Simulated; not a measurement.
# N8Zn2SrCa, a composed functional: a self-consistent calculation at fixed positions

Program: an electronic-structure code (development build), plane waves with its own PAW datasets. The cell is a crystal's, with a point defect. It was generated, and needn't be a real material.

## Input

Lengths are in Å, energies in eV and positions fractional. Keys for the starting density, mixing and convergence are left out.

```yaml
crystal:
  lattice:
    - [-0.174253, 5.458579, -0.046201]
    - [5.159762, -0.174253, 0.01624]
    - [2.475381, 2.691591, -5.511657]
  atoms:
    - { symbol: "N", position: [0.228953, 0.342656, 0.828862] }
    - { symbol: "N", position: [0.066718, 0.190216, 0.33778] }
    - { symbol: "N", position: [0.937535, 0.819089, 0.845524] }
    - { symbol: "N", position: [0.600999, 0.464133, 0.342164] }
    - { symbol: "N", position: [0.530728, 0.959697, 0.661741] }
    - { symbol: "N", position: [0.672559, 0.058781, 0.168991] }
    - { symbol: "N", position: [0.835132, 0.389645, 0.655209] }
    - { symbol: "N", position: [0.138155, 0.767495, 0.195076] }
    - { symbol: Zn, position: [0.984407, 0.981261, 0.013971] }
    - { symbol: Zn, position: [0.749136, 0.2461, 0.503804] }
    - { symbol: Sr, position: [0.50586, 0.492695, 0.00732] }
    - { symbol: Ca, position: [0.268894, 0.736615, 0.496432] }
kpoints:
  mp_grid: { grid: [4, 4, 4], shift: [0.0, 0.0, 0.0] }
magnetization:
  spin_polarized: false
scf:
  occupations: { method: fermi_dirac }
  lower_state_search: "off"
hamiltonian:
  pseudopotentials: { kind: paw }
  xc: { exchange: rpbe, correlation: none }
basis:
  ecutwfc: 420
```

## Result

- Free energy: -14873.8807 eV per cell, -1239.4901 eV per atom (its zero depends on the PAW datasets)
- Energy extrapolated to zero smearing: -14873.6386 eV per cell
- Valence electrons: 84
- k-points at the start of the run: 36
- Spin: not polarised

Electrons near each atom are the smooth valence density's integral over a sphere (radii in Å: N 1.02, Zn 1.40, Sr 1.40, Ca 1.40). The spheres may overlap, only waves up to 11 Å⁻¹ are summed, and the values aren't ionic charges.

| Atom | Electrons |
|---|---|
| N 1 | 4.51 |
| N 2 | 4.57 |
| N 3 | 4.65 |
| N 4 | 4.62 |
| N 5 | 4.82 |
| N 6 | 4.61 |
| N 7 | 4.70 |
| N 8 | 4.52 |
| Zn 9 | 13.22 |
| Zn 10 | 14.49 |
| Sr 11 | 8.28 |
| Ca 12 | 8.69 |

Long-wave Fourier components of the smooth valence density, as its integral over the cell times exp(-iG·r), in electrons:

| h k l | d, Å | Re | Im |
|---|---|---|---|
| 0 0 1 | 5.496 | -1.77 | -1.70 |
| 1 0 1 | 4.916 | 6.39 | -4.33 |
| 1 0 0 | 4.849 | 5.73 | 6.92 |
| 0 1 0 | 4.675 | 4.71 | -5.13 |
| 0 1 1 | 4.655 | 6.67 | 5.90 |
| 1 -1 0 | 3.872 | -2.28 | 0.65 |
| 1 1 1 | 3.627 | -2.15 | 0.53 |
| 1 -1 1 | 3.190 | 28.5 | -3.42 |
| 1 -1 -1 | 3.142 | 30.0 | -0.42 |
| 1 0 2 | 3.065 | 7.06 | 7.66 |
| 1 1 2 | 3.038 | 27.5 | -0.60 |
| 1 0 -1 | 3.017 | 7.48 | -4.30 |
| 1 1 0 | 3.017 | 26.4 | 3.73 |
| 0 1 -1 | 2.994 | 6.03 | 8.73 |

This state isn't known to be the ground state.
